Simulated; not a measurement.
# K2Pd8Lu, a composed functional: a self-consistent calculation at fixed positions

Program: an electronic-structure code (development build), plane waves with its own PAW datasets. The cell is a crystal's, with a point defect. It was generated, and needn't be a real material.

## Input

Lengths are in Å, energies in eV and positions fractional. Keys for the starting density, mixing and convergence are left out.

```yaml
crystal:
  lattice:
    - [5.696092, 0.064783, 0.133628]
    - [0.064783, 5.694733, -0.107706]
    - [0.169414, -0.136551, 7.332392]
  atoms:
    - { symbol: K, position: [0.262106, 0.25297, 0.991555] }
    - { symbol: K, position: [0.751482, 0.742026, 0.012966] }
    - { symbol: Pd, position: [0.596853, 0.082016, 0.269212] }
    - { symbol: Pd, position: [0.409065, 0.608975, 0.291405] }
    - { symbol: Pd, position: [0.880034, 0.411017, 0.292498] }
    - { symbol: Pd, position: [0.102742, 0.930046, 0.284516] }
    - { symbol: Pd, position: [0.619446, 0.398438, 0.704155] }
    - { symbol: Pd, position: [0.387859, 0.88547, 0.712812] }
    - { symbol: Pd, position: [0.895814, 0.108788, 0.705055] }
    - { symbol: Pd, position: [0.086153, 0.614194, 0.695993] }
    - { symbol: Lu, position: [0.737919, 0.756262, 0.49299] }
kpoints:
  mp_grid: { grid: [3, 3, 3], shift: [0.0, 0.5, 0.0] }
magnetization:
  spin_polarized: false
scf:
  occupations: { method: cold, width: 0.0111 }
  lower_state_search: "off"
hamiltonian:
  pseudopotentials: { kind: paw }
  xc: { exchange: { rpw86: 0.43, b88: 0.57 }, correlation: lyp }
basis:
  ecutwfc: 420
```

## Result

- Free energy: -73862.5662 eV per cell, -6714.7787 eV per atom (its zero depends on the PAW datasets)
- Energy extrapolated to zero smearing: -73862.5661 eV per cell
- Valence electrons: 187
- k-points at the start of the run: 14
- Spin: not polarised

Electrons near each atom are the smooth valence density's integral over a sphere (radii in Å: K 1.40, Pd 1.40, Lu 1.40). The spheres may overlap, only waves up to 11 Å⁻¹ are summed, and the values aren't ionic charges.

| Atom | Electrons |
|---|---|
| K 1 | 7.97 |
| K 2 | 8.03 |
| Pd 3 | 17.28 |
| Pd 4 | 17.28 |
| Pd 5 | 17.30 |
| Pd 6 | 17.22 |
| Pd 7 | 17.39 |
| Pd 8 | 17.34 |
| Pd 9 | 17.37 |
| Pd 10 | 17.32 |
| Lu 11 | 23.36 |

Long-wave Fourier components of the smooth valence density, as its integral over the cell times exp(-iG·r), in electrons:

| h k l | d, Å | Re | Im |
|---|---|---|---|
| 0 0 1 | 7.322 | -40.3 | -2.35 |
| 0 1 0 | 5.691 | 2.34 | 24.0 |
| 1 0 0 | 5.690 | -1.80 | 25.9 |
| 1 0 1 | 4.599 | 0.34 | -16.9 |
| 0 1 -1 | 4.579 | 0.92 | -19.1 |
| 0 1 1 | 4.412 | 2.78 | -24.4 |
| 1 0 -1 | 4.394 | -3.09 | -24.7 |
| 1 1 0 | 4.073 | 7.33 | -8.33 |
| 1 -1 0 | 3.976 | -6.57 | -1.33 |
| 0 0 2 | 3.661 | -62.1 | -5.19 |
| 1 -1 1 | 3.585 | 2.95 | -7.48 |
| 1 1 1 | 3.569 | -4.83 | 7.42 |
| 1 1 -1 | 3.550 | -0.80 | -0.85 |
| 1 -1 -1 | 3.410 | -0.54 | 3.00 |

This state isn't known to be the ground state.
